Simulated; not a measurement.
# O4In2Ag2, PBE: a self-consistent calculation at fixed positions

Program: an electronic-structure code (development build), plane waves with its own PAW datasets. The cell matches entry 1509396 of the Crystallography Open Database, at 0.994 times its volume per atom.

## Input

Lengths are in Å, energies in eV and positions fractional. Keys for the starting density, mixing and convergence are left out.

```yaml
crystal:
  lattice:
    - [1.67327, 2.898186, 0.0]
    - [-1.67327, 2.898186, 0.0]
    - [0.0, 0.0, 12.669544]
  atoms:
    - { symbol: O, position: [0.3333, 0.3334, 0.0851] }
    - { symbol: O, position: [0.6666, 0.6667, 0.5851] }
    - { symbol: O, position: [0.3333, 0.3334, 0.4149] }
    - { symbol: O, position: [0.6667, 0.6667, 0.9149] }
    - { symbol: In, position: [0.0, 0.0, 0.0] }
    - { symbol: In, position: [0.0, 0.0, 0.5] }
    - { symbol: Ag, position: [0.3333, 0.3334, 0.25] }
    - { symbol: Ag, position: [0.6666, 0.6667, 0.75] }
kpoints:
  mp_grid: { grid: [6, 6, 2], shift: [0.0, 0.0, 0.0] }
magnetization:
  spin_polarized: false
scf:
  occupations: { method: fermi_dirac }
  lower_state_search: "off"
hamiltonian:
  pseudopotentials: { kind: paw }
  xc: pbe
basis:
  ecutwfc: 420
```

## Result

- Free energy: -28644.9281 eV per cell, -3580.6160 eV per atom (its zero depends on the PAW datasets)
- Energy extrapolated to zero smearing: -28644.9225 eV per cell
- Valence electrons: 88
- k-points at the start of the run: 40
- Spin: not polarised

Electrons near each atom are the smooth valence density's integral over a sphere (radii in Å: O 0.95, In 1.40, Ag 1.40). The spheres may overlap, only waves up to 11 Å⁻¹ are summed, and the values aren't ionic charges.

| Atom | Electrons |
|---|---|
| O 1 | 5.65 |
| O 2 | 5.65 |
| O 3 | 5.65 |
| O 4 | 5.65 |
| In 5 | 11.55 |
| In 6 | 11.55 |
| Ag 7 | 18.06 |
| Ag 8 | 18.06 |

Long-wave Fourier components of the smooth valence density, as the integral over the cell of the density times exp(-iG·r), in electrons:

| h k l | d, Å | Re | Im |
|---|---|---|---|
| 0 0 2 | 6.335 | -1.09 | 0.00 |
| 0 0 4 | 3.167 | 32.1 | 0.00 |
| 0 1 0 | 2.898 | -6.48 | 0.01 |
| 1 0 0 | 2.898 | -6.48 | -0.01 |
| 1 1 0 | 2.898 | -6.47 | 0.00 |
| 0 1 1 | 2.825 | -28.4 | 0.01 |
| 0 1 -1 | 2.825 | 28.4 | -0.01 |
| 1 0 1 | 2.825 | -28.4 | -0.01 |
| 1 0 -1 | 2.825 | 28.4 | 0.01 |
| 1 1 1 | 2.825 | 28.4 | 0.00 |
| 1 1 -1 | 2.825 | -28.4 | 0.00 |
| 0 1 2 | 2.635 | 20.8 | 0.00 |
| 0 1 -2 | 2.635 | 20.8 | 0.00 |
| 1 0 2 | 2.635 | 20.8 | 0.00 |

This state isn't known to be the ground state.
